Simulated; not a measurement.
# Ge4Rh4Lu4, a composed functional: a self-consistent calculation at fixed positions

Program: an electronic-structure code (development build), plane waves with its own PAW datasets. The cell is strained, with displaced atoms. It was generated, and needn't be a real material.

## Input

Lengths are in Å, energies in eV and positions fractional. Keys for the starting density, mixing and convergence are left out.

```yaml
crystal:
  lattice:
    - [6.714249, 0.02121, -0.045581]
    - [0.013275, 4.197637, -0.000703]
    - [-0.050704, -0.001249, 7.506123]
  atoms:
    - { symbol: Ge, position: [0.792853, 0.247654, 0.604825] }
    - { symbol: Ge, position: [0.690002, 0.716213, 0.118942] }
    - { symbol: Ge, position: [0.312268, 0.26852, 0.880025] }
    - { symbol: Ge, position: [0.198023, 0.727392, 0.384912] }
    - { symbol: Rh, position: [0.159133, 0.290741, 0.574662] }
    - { symbol: Rh, position: [0.327458, 0.749892, 0.062013] }
    - { symbol: Rh, position: [0.683624, 0.263586, 0.907162] }
    - { symbol: Rh, position: [0.840541, 0.720054, 0.451282] }
    - { symbol: Lu, position: [0.492409, 0.267141, 0.283705] }
    - { symbol: Lu, position: [0.001477, 0.778898, 0.815428] }
    - { symbol: Lu, position: [0.009734, 0.213121, 0.179832] }
    - { symbol: Lu, position: [0.507286, 0.756362, 0.684992] }
kpoints:
  mp_grid: { grid: [3, 4, 3], shift: [0.0, 0.0, 0.0] }
magnetization:
  spin_polarized: false
scf:
  occupations: { method: fermi_dirac, width: 0.0995 }
  lower_state_search: "off"
hamiltonian:
  pseudopotentials: { kind: paw }
  xc: { exchange: pbe, correlation: pbe }
basis:
  ecutwfc: 420
```

## Result

- Free energy: -101731.3186 eV per cell, -8477.6099 eV per atom (its zero depends on the PAW datasets)
- Energy extrapolated to zero smearing: -101731.2175 eV per cell
- Valence electrons: 224
- k-points at the start of the run: 19
- Spin: not polarised

Electrons near each atom are the smooth valence density's integral over a sphere (radii in Å: Ge 1.40, Rh 1.40, Lu 1.40). The spheres may overlap, only waves up to 11 Å⁻¹ are summed, and the values aren't ionic charges.

| Atom | Electrons |
|---|---|
| Ge 1 | 13.52 |
| Ge 2 | 13.28 |
| Ge 3 | 13.37 |
| Ge 4 | 13.36 |
| Rh 5 | 16.46 |
| Rh 6 | 16.56 |
| Rh 7 | 16.52 |
| Rh 8 | 16.53 |
| Lu 9 | 23.00 |
| Lu 10 | 22.97 |
| Lu 11 | 22.92 |
| Lu 12 | 22.97 |

Long-wave Fourier components of the smooth valence density, as the integral over the cell of the density times exp(-iG·r), in electrons:

| h k l | d, Å | Re | Im |
|---|---|---|---|
| 0 0 1 | 7.506 | 2.72 | 3.39 |
| 1 0 0 | 6.714 | 1.10 | -0.88 |
| 1 0 -1 | 5.038 | -1.38 | -4.28 |
| 1 0 1 | 4.971 | -11.9 | -1.48 |
| 0 1 0 | 4.198 | -5.31 | 0.32 |
| 0 0 2 | 3.753 | -19.0 | -6.83 |
| 0 1 -1 | 3.664 | 27.2 | -5.71 |
| 0 1 1 | 3.663 | -15.3 | -0.93 |
| 1 1 0 | 3.569 | 7.34 | 0.38 |
| 1 -1 0 | 3.549 | 7.43 | 0.01 |
| 2 0 0 | 3.357 | 16.6 | -2.30 |
| 1 0 -2 | 3.295 | 0.86 | -2.07 |
| 1 0 2 | 3.257 | 16.6 | 5.10 |
| 1 1 -1 | 3.233 | 16.2 | 0.20 |

This state isn't known to be the ground state.
